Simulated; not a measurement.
# MoO6CoSr2, PBE: a self-consistent calculation at fixed positions

Program: an electronic-structure code (development build), plane waves with its own PAW datasets. The cell is strained, with displaced atoms. It was generated, and needn't be a real material.

## Input

Lengths are in Å, energies in eV and positions fractional. Keys for the starting density, mixing and convergence are left out.

```yaml
crystal:
  lattice:
    - [0.037128, 3.811352, 3.947805]
    - [3.920218, 0.008582, 3.976351]
    - [3.906692, 3.826371, 0.022109]
  atoms:
    - { symbol: Mo, position: [0.011161, 0.984455, 0.058935] }
    - { symbol: O, position: [0.661674, 0.26081, 0.272539] }
    - { symbol: O, position: [0.284334, 0.705133, 0.226292] }
    - { symbol: O, position: [0.211015, 0.740559, 0.790519] }
    - { symbol: O, position: [0.759586, 0.228922, 0.752958] }
    - { symbol: O, position: [0.203943, 0.308143, 0.711312] }
    - { symbol: O, position: [0.752137, 0.726179, 0.333913] }
    - { symbol: Co, position: [0.443943, 0.495039, 0.545306] }
    - { symbol: Sr, position: [0.302678, 0.227396, 0.204107] }
    - { symbol: Sr, position: [0.787003, 0.675593, 0.791228] }
kpoints:
  mp_grid: { grid: [4, 4, 4], shift: [0.0, 0.0, 0.5] }
magnetization:
  spin_polarized: false
scf:
  occupations: { method: fermi_dirac }
  lower_state_search: "off"
hamiltonian:
  pseudopotentials: { kind: paw }
  xc: pbe
basis:
  ecutwfc: 420
```

## Result

- Free energy: -20578.0616 eV per cell, -2057.8062 eV per atom (its zero depends on the PAW datasets)
- Energy extrapolated to zero smearing: -20577.9872 eV per cell
- Valence electrons: 87
- k-points at the start of the run: 32
- Spin: not polarised

Electrons near each atom are the smooth valence density's integral over a sphere (radii in Å: Mo 1.40, O 0.95, Co 1.39, Sr 1.40). The spheres may overlap, only waves up to 11 Å⁻¹ are summed, and the values aren't ionic charges.

| Atom | Electrons |
|---|---|
| Mo 1 | 13.52 |
| O 2 | 5.71 |
| O 3 | 5.87 |
| O 4 | 5.70 |
| O 5 | 5.63 |
| O 6 | 5.81 |
| O 7 | 5.65 |
| Co 8 | 17.91 |
| Sr 9 | 8.18 |
| Sr 10 | 8.28 |

Long-wave Fourier components of the smooth valence density, as the integral over the cell of the density times exp(-iG·r), in electrons:

| h k l | d, Å | Re | Im |
|---|---|---|---|
| 1 1 1 | 4.512 | -0.28 | -4.61 |
| 0 1 0 | 4.499 | -10.6 | -0.01 |
| 0 0 1 | 4.479 | -3.26 | 1.09 |
| 1 0 0 | 4.456 | -4.76 | -5.64 |
| 1 1 0 | 3.951 | 19.8 | 9.58 |
| 0 1 1 | 3.895 | 20.5 | -7.58 |
| 1 0 1 | 3.814 | 19.2 | 2.75 |
| 1 2 1 | 2.792 | 17.9 | 5.79 |
| 1 0 -1 | 2.756 | 17.0 | -1.90 |
| 0 1 -1 | 2.747 | 17.7 | 9.21 |
| 2 1 1 | 2.742 | 15.5 | 4.82 |
| 1 1 2 | 2.733 | 14.7 | -9.65 |
| 1 -1 0 | 2.717 | 16.8 | -0.47 |
| 2 2 1 | 2.380 | -4.59 | -5.75 |

This state isn't known to be the ground state. Spin polarisation was switched off, and a magnetic state may lie much lower.
